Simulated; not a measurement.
# F2SrSe2Cu2, r2SCAN +U: a self-consistent calculation at fixed positions

Program: an electronic-structure code (development build), plane waves with its own PAW datasets. The cell is a crystal's, with a point defect. It was generated, and needn't be a real material.

## Input

Lengths are in Å, energies in eV and positions fractional. Keys for the starting density, mixing and convergence are left out.

```yaml
crystal:
  lattice:
    - [4.138023, 0.010335, -0.008344]
    - [0.010335, 4.026307, -0.026768]
    - [-0.018159, -0.058253, 9.099411]
  atoms:
    - { symbol: F, position: [0.241756, 0.762375, 0.499037] }
    - { symbol: F, position: [0.731467, 0.247905, 0.498139] }
    - { symbol: Sr, position: [0.239416, 0.24236, 0.158562] }
    - { symbol: Se, position: [0.258351, 0.260529, 0.674557] }
    - { symbol: Se, position: [0.743713, 0.747575, 0.327839] }
    - { symbol: Cu, position: [0.248497, 0.733805, 0.99877] }
    - { symbol: Cu, position: [0.761149, 0.253697, 0.997006] }
kpoints:
  mp_grid: { grid: [4, 5, 2], shift: [0.5, 0.0, 0.0] }
magnetization:
  spin_polarized: true
scf:
  occupations: { method: fermi_dirac }
hamiltonian:
  pseudopotentials: { kind: paw }
  xc: r2scan
  hubbard:
    projectors: all-electron-ortho-atomic
    sites:
      - { species: Cu, l: d, u_eff: 2.7 }
      - { species: Se, l: p, u_eff: 0.0 }
    v: [{ species: [Cu, Se], l: [d, p], v: 0.57, r_cut: 4.19 }]
basis:
  ecutwfc: 500
```

## Result

- Free energy: -29384.6427 eV per cell, -4197.8061 eV per atom (its zero depends on the PAW datasets)
- Energy extrapolated to zero smearing: -29384.5913 eV per cell
- Valence electrons: 94
- k-points at the start of the run: 20
- Spin: collinear
- Total spin moment of the cell: about 0.8 μB

Electrons near each atom are the smooth valence density's integral over a sphere (radii in Å: F 0.96, Sr 1.40, Se 1.40, Cu 1.40). The spheres may overlap, only waves up to 11 Å⁻¹ are summed, and the values aren't ionic charges. The spin moments are the program's own, from other spheres that don't overlap.

| Atom | Electrons | Spin moment, μB |
|---|---|---|
| F 1 | 6.58 | 0.12 |
| F 2 | 6.58 | 0.01 |
| Sr 3 | 8.33 | -0.01 |
| Se 4 | 14.32 | 1.16 |
| Se 5 | 14.64 | -0.61 |
| Cu 6 | 18.31 | -0.04 |
| Cu 7 | 18.27 | -0.04 |

Long-wave Fourier components of the smooth valence density, as its integral over the cell times exp(-iG·r), in electrons:

| h k l | d, Å | Re | Im |
|---|---|---|---|
| 0 0 1 | 9.099 | 13.7 | -7.05 |
| 0 0 2 | 4.549 | 28.3 | -4.83 |
| 1 0 0 | 4.138 | 0.17 | -6.13 |
| 0 1 0 | 4.026 | -2.21 | -5.97 |
| 1 0 -1 | 3.772 | -14.2 | -2.91 |
| 1 0 1 | 3.761 | 19.0 | -3.76 |
| 0 1 -1 | 3.700 | -18.7 | -2.57 |
| 0 1 1 | 3.664 | 14.8 | -4.13 |
| 1 0 -2 | 3.067 | 23.7 | 2.19 |
| 1 0 2 | 3.055 | -21.1 | 1.83 |
| 0 1 -2 | 3.035 | 20.6 | 1.76 |
| 0 0 3 | 3.033 | 35.1 | -0.37 |
| 0 1 2 | 2.996 | -22.2 | 2.14 |
| 1 1 0 | 2.893 | 13.9 | 0.97 |

This state isn't known to be the ground state.
